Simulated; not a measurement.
# Mn2Sr2P4, a composed functional: a self-consistent calculation at fixed positions

Program: an electronic-structure code (development build), plane waves with its own PAW datasets. The cell is a known structure type with other elements put in, then strained and with its atoms displaced. It was generated, and needn't be a real material.

## Input

Lengths are in Å, energies in eV and positions fractional. Keys for the starting density, mixing and convergence are left out.

```yaml
crystal:
  lattice:
    - [0.000988, 4.040653, -0.085152]
    - [4.084542, 0.000988, 0.050638]
    - [1.914898, 2.235838, -10.439928]
  atoms:
    - { symbol: Mn, position: [0.763827, 0.262014, 0.513634] }
    - { symbol: Mn, position: [0.27665, 0.745325, 0.499518] }
    - { symbol: Sr, position: [0.0976, 0.114434, 0.789041] }
    - { symbol: Sr, position: [0.880165, 0.868343, 0.247014] }
    - { symbol: P, position: [0.329826, 0.342514, 0.354741] }
    - { symbol: P, position: [0.684955, 0.65763, 0.660398] }
    - { symbol: P, position: [0.4872, 0.977712, 0.024218] }
    - { symbol: P, position: [0.002077, 0.50079, 0.005959] }
kpoints:
  mp_grid: { grid: [5, 5, 2], shift: [0.0, 0.0, 0.5] }
magnetization:
  spin_polarized: false
scf:
  occupations: { method: methfessel_paxton, width: 0.0119 }
  lower_state_search: "off"
hamiltonian:
  pseudopotentials: { kind: paw }
  xc:
    exchange: { pbe: { weight: 1.0, kappa: 1.24, mu: 0.1316 } }
    correlation: { pbe: { weight: 1.0, beta: 0.0454 } }
basis:
  ecutwfc: 420
```

## Result

- Free energy: -17718.1909 eV per cell, -2214.7739 eV per atom (its zero depends on the PAW datasets)
- Energy extrapolated to zero smearing: -17718.1909 eV per cell
- Valence electrons: 70
- k-points at the start of the run: 25
- Spin: not polarised

Electrons near each atom are the smooth valence density's integral over a sphere (radii in Å: Mn 1.40, Sr 1.40, P 1.39). The spheres may overlap, only waves up to 11 Å⁻¹ are summed, and the values aren't ionic charges.

| Atom | Electrons |
|---|---|
| Mn 1 | 14.31 |
| Mn 2 | 14.30 |
| Sr 3 | 8.08 |
| Sr 4 | 8.11 |
| P 5 | 4.47 |
| P 6 | 4.43 |
| P 7 | 4.13 |
| P 8 | 4.13 |

Long-wave Fourier components of the smooth valence density, as its integral over the cell times exp(-iG·r), in electrons:

| h k l | d, Å | Re | Im |
|---|---|---|---|
| 0 0 1 | 10.413 | -22.6 | 0.29 |
| 0 0 2 | 5.207 | 16.7 | -0.06 |
| 0 1 0 | 4.026 | 4.37 | 0.96 |
| 1 0 1 | 3.995 | 6.11 | -0.03 |
| 0 1 1 | 3.989 | 9.91 | -0.55 |
| 1 0 0 | 3.934 | 6.00 | 0.62 |
| 0 1 -1 | 3.558 | -1.62 | -0.21 |
| 1 0 2 | 3.555 | -0.50 | 0.44 |
| 0 1 2 | 3.482 | -4.14 | 0.61 |
| 0 0 3 | 3.471 | -17.5 | 2.33 |
| 1 0 -1 | 3.429 | 0.95 | -1.69 |
| 1 0 3 | 2.962 | -11.7 | 3.45 |
| 0 1 -2 | 2.953 | -9.00 | -1.72 |
| 0 1 3 | 2.881 | -6.39 | 1.74 |

This state isn't known to be the ground state.
